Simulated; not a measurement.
# Zr2Cr4, PBE: a self-consistent calculation at fixed positions

Program: an electronic-structure code (development build), plane waves with its own PAW datasets. The cell is strained, with displaced atoms. It was generated, and needn't be a real material.

## Input

Lengths are in Å, energies in eV and positions fractional. Keys for the starting density, mixing and convergence are left out.

```yaml
crystal:
  lattice:
    - [0.006078, 3.586003, 3.586204]
    - [3.642622, -0.003059, 3.595341]
    - [3.614252, 3.56677, 0.025311]
  atoms:
    - { symbol: Zr, position: [0.979437, 0.016467, 0.943224] }
    - { symbol: Zr, position: [0.265624, 0.268191, 0.223072] }
    - { symbol: Cr, position: [0.658994, 0.639704, 0.593832] }
    - { symbol: Cr, position: [0.149361, 0.565019, 0.60431] }
    - { symbol: Cr, position: [0.600836, 0.64099, 0.088426] }
    - { symbol: Cr, position: [0.591202, 0.112008, 0.674519] }
kpoints:
  mp_grid: { grid: [4, 4, 5], shift: [0.0, 0.0, 0.0] }
magnetization:
  spin_polarized: false
scf:
  occupations: { method: fermi_dirac }
  lower_state_search: "off"
hamiltonian:
  pseudopotentials: { kind: paw }
  xc: pbe
basis:
  ecutwfc: 420
```

## Result

- Free energy: -21877.5361 eV per cell, -3646.2560 eV per atom (its zero depends on the PAW datasets)
- Energy extrapolated to zero smearing: -21877.4269 eV per cell
- Valence electrons: 80
- k-points at the start of the run: 42
- Spin: not polarised

Electrons near each atom are the smooth valence density's integral over a sphere (radii in Å: Zr 1.40, Cr 1.40). The spheres may overlap, only waves up to 11 Å⁻¹ are summed, and the values aren't ionic charges.

| Atom | Electrons |
|---|---|
| Zr 1 | 10.22 |
| Zr 2 | 10.20 |
| Cr 3 | 13.74 |
| Cr 4 | 13.80 |
| Cr 5 | 13.79 |
| Cr 6 | 13.88 |

Long-wave Fourier components of the smooth valence density, as the integral over the cell of the density times exp(-iG·r), in electrons:

| h k l | d, Å | Re | Im |
|---|---|---|---|
| 0 1 0 | 4.165 | -8.90 | 5.62 |
| 1 1 1 | 4.160 | -1.54 | -9.71 |
| 1 0 0 | 4.151 | -10.7 | 6.09 |
| 0 0 1 | 4.122 | -4.84 | 12.0 |
| 0 1 1 | 3.625 | 7.10 | 2.45 |
| 1 1 0 | 3.578 | -7.87 | 1.50 |
| 1 0 1 | 3.578 | -5.75 | 2.12 |
| 1 2 1 | 2.559 | 7.25 | 8.77 |
| 1 -1 0 | 2.554 | 10.3 | 5.40 |
| 1 1 2 | 2.539 | 7.88 | 0.25 |
| 2 1 1 | 2.536 | 8.48 | 7.74 |
| 1 0 -1 | 2.534 | 7.72 | 1.54 |
| 0 1 -1 | 2.524 | 9.21 | -4.16 |
| 0 2 1 | 2.189 | 9.07 | 15.6 |

This state isn't known to be the ground state. Spin polarisation was switched off, and a magnetic state may lie much lower.
